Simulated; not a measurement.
# Ta, r2SCAN: a self-consistent calculation at fixed positions

Program: an electronic-structure code (development build), plane waves with its own PAW datasets. The system is an isolated atom, molecule or cluster in a periodic box.

## Input

Lengths are in Å, energies in eV and positions fractional. Keys for the starting density, mixing and convergence are left out.

```yaml
crystal:
  lattice:
    - [8.985562, 0.0, 0.0]
    - [0.0, 8.985562, 0.0]
    - [0.0, 0.0, 8.985562]
  atoms:
    - { symbol: Ta, position: [0.5, 0.5, 0.5], spin: 3.0 }
kpoints:
  mp_grid: { grid: [1, 1, 1], shift: [0.0, 0.0, 0.0] }
magnetization:
  spin_polarized: true
scf:
  occupations: { method: gaussian, width: 0.0256 }
hamiltonian:
  pseudopotentials: { kind: paw }
  xc: r2scan
basis:
  ecutwfc: 500
```

## Result

- Free energy: -9936.3918 eV per cell, -9936.3918 eV per atom (its zero depends on the PAW datasets)
- Energy extrapolated to zero smearing: -9936.3918 eV per cell
- Valence electrons: 13
- k-points at the start of the run: 1 (the crystal's symmetry wasn't imposed)
- Spin: collinear
- Total spin moment of the cell: about 3.0 μB

Electrons near each atom are the smooth valence density's integral over a sphere (radii in Å: Ta 1.40). The spheres may overlap, only waves up to 11 Å⁻¹ are summed, and the values aren't ionic charges. The spin moments are the program's own, from other spheres that don't overlap.

| Atom | Electrons | Spin moment, μB |
|---|---|---|
| Ta 1 | 10.73 | 3.01 |

Long-wave Fourier components of the smooth valence density, as its integral over the cell times exp(-iG·r), in electrons:

| h k l | d, Å | Re | Im |
|---|---|---|---|
| 0 0 1 | 8.986 | -11.8 | 0.00 |
| 0 1 0 | 8.986 | -11.8 | 0.00 |
| 1 0 0 | 8.986 | -11.8 | 0.00 |
| 0 1 1 | 6.354 | 10.8 | 0.00 |
| 0 1 -1 | 6.354 | 10.8 | 0.00 |
| 1 0 1 | 6.354 | 10.8 | 0.00 |
| 1 0 -1 | 6.354 | 10.8 | 0.00 |
| 1 1 0 | 6.354 | 10.8 | 0.00 |
| 1 -1 0 | 6.354 | 10.8 | 0.00 |
| 1 1 1 | 5.188 | -9.92 | 0.00 |
| 1 1 -1 | 5.188 | -9.89 | 0.00 |
| 1 -1 1 | 5.188 | -9.89 | 0.00 |
| 1 -1 -1 | 5.188 | -9.89 | 0.00 |
| 0 0 2 | 4.493 | 9.19 | 0.00 |

This state isn't known to be the ground state.
